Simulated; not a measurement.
# Fe2Cl2O2, PBE +U: a self-consistent calculation at fixed positions

Program: an electronic-structure code (development build), plane waves with its own PAW datasets. The cell matches entry 1010645 of the Crystallography Open Database, at 1.034 times its volume per atom.

## Input

Lengths are in Å, energies in eV and positions fractional. Keys for the starting density, mixing and convergence are left out.

```yaml
crystal:
  lattice:
    - [3.79178581, 0.0, 0.0]
    - [0.0, 7.73524304, 0.0]
    - [0.0, 0.0, 3.33677151]
  atoms:
    - { symbol: Fe, position: [0.0, 0.097, 0.5], spin: 4.0 }
    - { symbol: Fe, position: [0.5, 0.903, 0.0], spin: -4.0 }
    - { symbol: Cl, position: [0.0, 0.305, 0.0] }
    - { symbol: Cl, position: [0.5, 0.695, 0.5] }
    - { symbol: O, position: [0.0, 0.917, 0.0] }
    - { symbol: O, position: [0.5, 0.083, 0.5] }
kpoints:
  mp_grid: { grid: [5, 3, 5], shift: [0.0, 0.5, 0.0] }
magnetization:
  spin_polarized: true
scf:
  occupations: { method: cold, width: 0.0154 }
hamiltonian:
  pseudopotentials: { kind: paw }
  xc: pbe
  hubbard:
    projectors: all-electron-ortho-atomic
    sites: [{ species: Fe, l: d, u_eff: 1.71 }]
basis:
  ecutwfc: 420
```

## Result

- Free energy: -12253.3604 eV per cell, -2042.2267 eV per atom (its zero depends on the PAW datasets)
- Energy extrapolated to zero smearing: -12253.3604 eV per cell
- Valence electrons: 58
- k-points at the start of the run: 38 (the crystal's symmetry wasn't imposed)
- Spin: collinear
- Total spin moment of the cell: about 0.0 μB

Electrons near each atom are the smooth valence density's integral over a sphere (radii in Å: Fe 1.40, Cl 1.28, O 0.95). The spheres may overlap, only waves up to 11 Å⁻¹ are summed, and the values aren't ionic charges. The spin moments are the program's own, from other spheres that don't overlap.

| Atom | Electrons | Spin moment, μB |
|---|---|---|
| Fe 1 | 15.86 | 3.65 |
| Fe 2 | 15.86 | -3.65 |
| Cl 3 | 6.27 | 0.23 |
| Cl 4 | 6.27 | -0.23 |
| O 5 | 5.73 | -0.08 |
| O 6 | 5.73 | 0.08 |

Long-wave Fourier components of the smooth valence density, as its integral over the cell times exp(-iG·r), in electrons:

| h k l | d, Å | Re | Im |
|---|---|---|---|
| 0 1 0 | 7.735 | 30.1 | 0.00 |
| 0 2 0 | 3.868 | 6.53 | 0.00 |
| 1 1 0 | 3.405 | 0.00 | -16.5 |
| 1 -1 0 | 3.405 | 0.00 | 16.5 |
| 0 1 1 | 3.064 | 0.00 | 10.6 |
| 0 1 -1 | 3.064 | 0.00 | 10.6 |
| 1 2 0 | 2.708 | 0.00 | -8.97 |
| 1 -2 0 | 2.708 | 0.00 | 8.97 |
| 0 3 0 | 2.578 | -0.55 | 0.00 |
| 0 2 1 | 2.526 | 0.00 | 29.0 |
| 0 2 -1 | 2.526 | 0.00 | 29.0 |
| 1 0 1 | 2.505 | -7.05 | 0.00 |
| 1 0 -1 | 2.505 | -7.05 | 0.00 |
| 1 1 1 | 2.383 | -10.9 | 0.00 |

This state isn't known to be the ground state.
